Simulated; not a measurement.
# K2S2Pd2, r2SCAN0: a self-consistent calculation at fixed positions

Program: an electronic-structure code (development build), plane waves with its own PAW datasets. The cell is a known structure type with other elements put in, then strained and with its atoms displaced. It was generated, and needn't be a real material.

## Input

Lengths are in Å, energies in eV and positions fractional. Keys for the starting density, mixing and convergence are left out.

```yaml
crystal:
  lattice:
    - [3.165503, 3.892291, -0.073956]
    - [3.123211, -3.858412, 0.073687]
    - [0.000277, 0.121509, -6.308525]
  atoms:
    - { symbol: K, position: [0.379404, 0.638353, 0.74993] }
    - { symbol: K, position: [0.61996, 0.354981, 0.253875] }
    - { symbol: S, position: [0.782017, 0.218788, 0.748757] }
    - { symbol: S, position: [0.229231, 0.779976, 0.249014] }
    - { symbol: Pd, position: [0.98738, 0.008179, 0.998658] }
    - { symbol: Pd, position: [0.99868, 0.994606, 0.505588] }
kpoints:
  mp_grid: { grid: [2, 2, 2], shift: [0, 0, 0] }
magnetization:
  spin_polarized: false
scf:
  occupations: { method: fermi_dirac }
hamiltonian:
  pseudopotentials: { kind: paw }
  xc: r2scan0
basis:
  ecutwfc: 500
```

## Result

The hybrid ran on the mesh above. Its free energy and density were then corrected to a 4×4×3 mesh, by adding the change that an r2SCAN run showed between the two meshes.

- Free energy: -18868.8576 eV per cell, -3144.8096 eV per atom (its zero depends on the PAW datasets)
- Valence electrons: 66
- k-points at the start of the run: 8
- Spin: not polarised

Electrons near each atom are the smooth valence density's integral over a sphere (radii in Å: K 1.40, S 1.32, Pd 1.40). The spheres may overlap, only waves up to 11 Å⁻¹ are summed, and the values aren't ionic charges.

| Atom | Electrons |
|---|---|
| K 1 | 7.84 |
| K 2 | 7.85 |
| S 3 | 5.43 |
| S 4 | 5.33 |
| Pd 5 | 17.23 |
| Pd 6 | 17.34 |

Long-wave Fourier components of the smooth valence density, as its integral over the cell times exp(-iG·r), in electrons:

| h k l | d, Å | Re | Im |
|---|---|---|---|
| 0 0 1 | 6.305 | -0.18 | 0.70 |
| 1 0 0 | 4.908 | 21.7 | 1.23 |
| 0 1 0 | 4.856 | 23.2 | -0.42 |
| 1 0 1 | 3.919 | 1.09 | 1.71 |
| 0 1 -1 | 3.893 | 2.30 | -1.44 |
| 1 -1 0 | 3.873 | 19.4 | 1.74 |
| 1 0 -1 | 3.829 | -1.00 | -0.06 |
| 0 1 1 | 3.803 | -2.16 | -0.56 |
| 1 -1 1 | 3.358 | -13.2 | 2.97 |
| 1 -1 -1 | 3.245 | 12.7 | 1.20 |
| 0 0 2 | 3.152 | 7.94 | -0.47 |
| 1 1 0 | 3.144 | 40.0 | 0.90 |
| 1 1 -1 | 2.814 | -1.21 | -0.70 |
| 1 1 1 | 2.813 | 1.03 | 0.35 |

This state isn't known to be the ground state.
